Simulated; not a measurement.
# Sm2Os4, a composed functional: a self-consistent calculation at fixed positions

Program: an electronic-structure code (development build), plane waves with its own PAW datasets. The cell is a known structure type with other elements put in, then strained and with its atoms displaced. It was generated, and needn't be a real material.

## Input

Lengths are in Å, energies in eV and positions fractional. Keys for the starting density, mixing and convergence are left out.

```yaml
crystal:
  lattice:
    - [0.02097, 3.801576, 3.820705]
    - [3.800724, 0.009863, 3.831812]
    - [3.800654, 3.812613, 0.009932]
  atoms:
    - { symbol: Sm, position: [0.95526, 0.016941, 0.028366] }
    - { symbol: Sm, position: [0.253429, 0.232424, 0.254114] }
    - { symbol: Os, position: [0.613026, 0.634021, 0.634333] }
    - { symbol: Os, position: [0.134971, 0.600483, 0.625695] }
    - { symbol: Os, position: [0.611704, 0.636825, 0.118807] }
    - { symbol: Os, position: [0.625146, 0.113406, 0.640798] }
kpoints:
  mp_grid: { grid: [4, 4, 4], shift: [0.0, 0.0, 0.5] }
magnetization:
  spin_polarized: false
scf:
  occupations: { method: fermi_dirac }
  lower_state_search: "off"
hamiltonian:
  pseudopotentials: { kind: paw }
  xc: { exchange: pbe, correlation: lda }
basis:
  ecutwfc: 420
```

## Result

- Free energy: -62515.4191 eV per cell, -10419.2365 eV per atom (its zero depends on the PAW datasets)
- Energy extrapolated to zero smearing: -62514.8974 eV per cell
- Valence electrons: 96
- k-points at the start of the run: 32
- Spin: not polarised

Electrons near each atom are the smooth valence density's integral over a sphere (radii in Å: Sm 1.40, Os 1.40). The spheres may overlap, only waves up to 11 Å⁻¹ are summed, and the values aren't ionic charges.

| Atom | Electrons |
|---|---|
| Sm 1 | 13.92 |
| Sm 2 | 13.90 |
| Os 3 | 15.00 |
| Os 4 | 14.99 |
| Os 5 | 15.03 |
| Os 6 | 15.04 |

Long-wave Fourier components of the smooth valence density, as its integral over the cell times exp(-iG·r), in electrons:

| h k l | d, Å | Re | Im |
|---|---|---|---|
| 1 1 1 | 4.409 | -4.96 | -6.83 |
| 0 0 1 | 4.394 | -4.24 | 5.13 |
| 0 1 0 | 4.394 | -3.76 | 4.67 |
| 1 0 0 | 4.376 | -8.08 | 6.84 |
| 1 1 0 | 3.821 | -1.64 | 0.84 |
| 1 0 1 | 3.802 | -1.60 | 1.56 |
| 0 1 1 | 3.790 | 0.68 | -3.71 |
| 1 2 1 | 2.698 | 15.0 | 2.63 |
| 0 1 -1 | 2.696 | 15.3 | 2.43 |
| 2 1 1 | 2.695 | 15.0 | 2.84 |
| 1 1 2 | 2.692 | 15.2 | -1.38 |
| 1 0 -1 | 2.683 | 14.4 | 5.47 |
| 1 -1 0 | 2.677 | 14.6 | 6.57 |
| 2 2 1 | 2.306 | 17.0 | -13.7 |

This state isn't known to be the ground state.
